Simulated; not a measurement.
# Pb2Ti2O6, r2SCAN +U: a self-consistent calculation at fixed positions

Program: an electronic-structure code (development build), plane waves with its own PAW datasets. The cell matches entry 9011193 of the Crystallography Open Database, at 1.002 times its volume per atom.

## Input

Lengths are in Å, energies in eV and positions fractional. Keys for the starting density, mixing and convergence are left out.

```yaml
crystal:
  lattice:
    - [7.94448485, 0.0, 0.0]
    - [0.0, 3.97224243, 0.0]
    - [0.0, 0.0, 3.97224243]
  atoms:
    - { symbol: Pb, position: [0.0, 0.0, 0.0] }
    - { symbol: Pb, position: [0.5, 0.0, 0.0] }
    - { symbol: Ti, position: [0.25, 0.5, 0.5] }
    - { symbol: Ti, position: [0.75, 0.5, 0.5] }
    - { symbol: O, position: [0.25, 0.5, 0.0] }
    - { symbol: O, position: [0.75, 0.5, 0.0] }
    - { symbol: O, position: [0.25, 0.0, 0.5] }
    - { symbol: O, position: [0.75, 0.0, 0.5] }
    - { symbol: O, position: [0.0, 0.5, 0.5] }
    - { symbol: O, position: [0.5, 0.5, 0.5] }
kpoints:
  mp_grid: { grid: [3, 5, 5], shift: [0.5, 0.0, 0.0] }
magnetization:
  spin_polarized: false
scf:
  occupations: { method: fermi_dirac }
hamiltonian:
  pseudopotentials: { kind: paw }
  xc: r2scan
  hubbard:
    projectors: atomic
    sites:
      - { species: Ti, l: d, u_eff: 5.18 }
      - { species: O, l: p, u_eff: 1.41 }
basis:
  ecutwfc: 500
```

## Result

- Free energy: -32258.3244 eV per cell, -3225.8324 eV per atom (its zero depends on the PAW datasets)
- Energy extrapolated to zero smearing: -32258.3244 eV per cell
- Valence electrons: 88
- k-points at the start of the run: 12
- Spin: not polarised

Electrons near each atom are the smooth valence density's integral over a sphere (radii in Å: Pb 1.40, Ti 1.40, O 0.95). The spheres may overlap, only waves up to 11 Å⁻¹ are summed, and the values aren't ionic charges.

| Atom | Electrons |
|---|---|
| Pb 1 | 11.74 |
| Pb 2 | 11.74 |
| Ti 3 | 11.59 |
| Ti 4 | 11.59 |
| O 5 | 5.76 |
| O 6 | 5.76 |
| O 7 | 5.76 |
| O 8 | 5.76 |
| O 9 | 5.75 |
| O 10 | 5.75 |

Eigenvalues of the Hubbard occupation matrices (for one spin):

- Ti 3 3d: 0.25 0.25 0.25 0.48 0.48
- Ti 4 3d: 0.25 0.25 0.25 0.48 0.48
- O 5 2p: 0.92 0.94 0.94
- O 6 2p: 0.92 0.94 0.94
- O 7 2p: 0.92 0.94 0.94
- O 8 2p: 0.92 0.94 0.94
- O 9 2p: 0.92 0.94 0.94
- O 10 2p: 0.92 0.94 0.94

Long-wave Fourier components of the smooth valence density, as its integral over the cell times exp(-iG·r), in electrons:

| h k l | d, Å | Re | Im |
|---|---|---|---|
| 0 0 1 | 3.972 | -8.57 | 0.00 |
| 0 1 0 | 3.972 | -8.57 | 0.00 |
| 2 0 0 | 3.972 | -8.58 | 0.00 |
| 0 1 1 | 2.809 | 18.5 | 0.00 |
| 0 1 -1 | 2.809 | 18.5 | 0.00 |
| 2 0 1 | 2.809 | 18.5 | 0.00 |
| 2 0 -1 | 2.809 | 18.5 | 0.00 |
| 2 1 0 | 2.809 | 18.5 | 0.00 |
| 2 -1 0 | 2.809 | 18.5 | 0.00 |
| 2 1 1 | 2.293 | 21.5 | 0.00 |
| 2 1 -1 | 2.293 | 21.5 | 0.00 |
| 2 -1 1 | 2.293 | 21.5 | 0.00 |
| 2 -1 -1 | 2.293 | 21.5 | 0.00 |
| 0 0 2 | 1.986 | 36.1 | 0.00 |

This state isn't known to be the ground state.
